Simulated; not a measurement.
# Co2Br3, a composed functional: a self-consistent calculation at fixed positions

Program: an electronic-structure code (development build), plane waves with its own PAW datasets. The cell is a crystal's, with a point defect. It was generated, and needn't be a real material.

## Input

Lengths are in Å, energies in eV and positions fractional. Keys for the starting density, mixing and convergence are left out.

```yaml
crystal:
  lattice:
    - [5.653218, 3.248399, -0.026906]
    - [-1.784996, 3.076216, 0.049497]
    - [1.870896, 3.220388, 5.829802]
  atoms:
    - { symbol: Co, position: [0.047004, 0.986013, 0.946854] }
    - { symbol: Co, position: [0.561275, 0.547144, 0.995193] }
    - { symbol: Br, position: [0.064394, 0.353431, 0.207218] }
    - { symbol: Br, position: [0.479547, 0.139552, 0.73737] }
    - { symbol: Br, position: [0.929537, 0.505966, 0.77628] }
kpoints:
  mp_grid: { grid: [3, 5, 3], shift: [0.5, 0.5, 0.0] }
magnetization:
  spin_polarized: false
scf:
  occupations: { method: cold, width: 0.0639 }
  lower_state_search: "off"
hamiltonian:
  pseudopotentials: { kind: paw }
  xc: { exchange: r2scan, correlation: pbe }
basis:
  ecutwfc: 500
```

## Result

- Free energy: -18637.3655 eV per cell, -3727.4731 eV per atom (its zero depends on the PAW datasets)
- Energy extrapolated to zero smearing: -18637.3592 eV per cell
- Valence electrons: 55
- k-points at the start of the run: 23
- Spin: not polarised

Electrons near each atom are the smooth valence density's integral over a sphere (radii in Å: Co 1.39, Br 1.40). The spheres may overlap, only waves up to 11 Å⁻¹ are summed, and the values aren't ionic charges.

| Atom | Electrons |
|---|---|
| Co 1 | 16.47 |
| Co 2 | 16.22 |
| Br 3 | 6.13 |
| Br 4 | 6.12 |
| Br 5 | 6.35 |

Long-wave Fourier components of the smooth valence density, as its integral over the cell times exp(-iG·r), in electrons:

| h k l | d, Å | Re | Im |
|---|---|---|---|
| 0 0 1 | 5.817 | 31.9 | 11.2 |
| 1 0 0 | 5.708 | 4.97 | 0.81 |
| 1 0 1 | 5.667 | -0.10 | 0.28 |
| 0 1 1 | 3.427 | -2.17 | 9.26 |
| 0 1 0 | 3.374 | -2.74 | -0.24 |
| 1 0 -1 | 3.345 | 2.47 | 0.96 |
| 1 0 2 | 3.321 | -3.69 | 9.11 |
| 2 0 1 | 3.260 | 17.3 | -9.34 |
| 1 -1 0 | 3.127 | 19.6 | -6.95 |
| 1 1 1 | 3.116 | 19.5 | -9.30 |
| 0 0 2 | 2.908 | 14.7 | 7.67 |
| 2 0 0 | 2.854 | 24.7 | -14.6 |
| 2 0 2 | 2.833 | 14.5 | -8.67 |
| 1 -1 -1 | 2.788 | 15.2 | -5.97 |

This state isn't known to be the ground state.
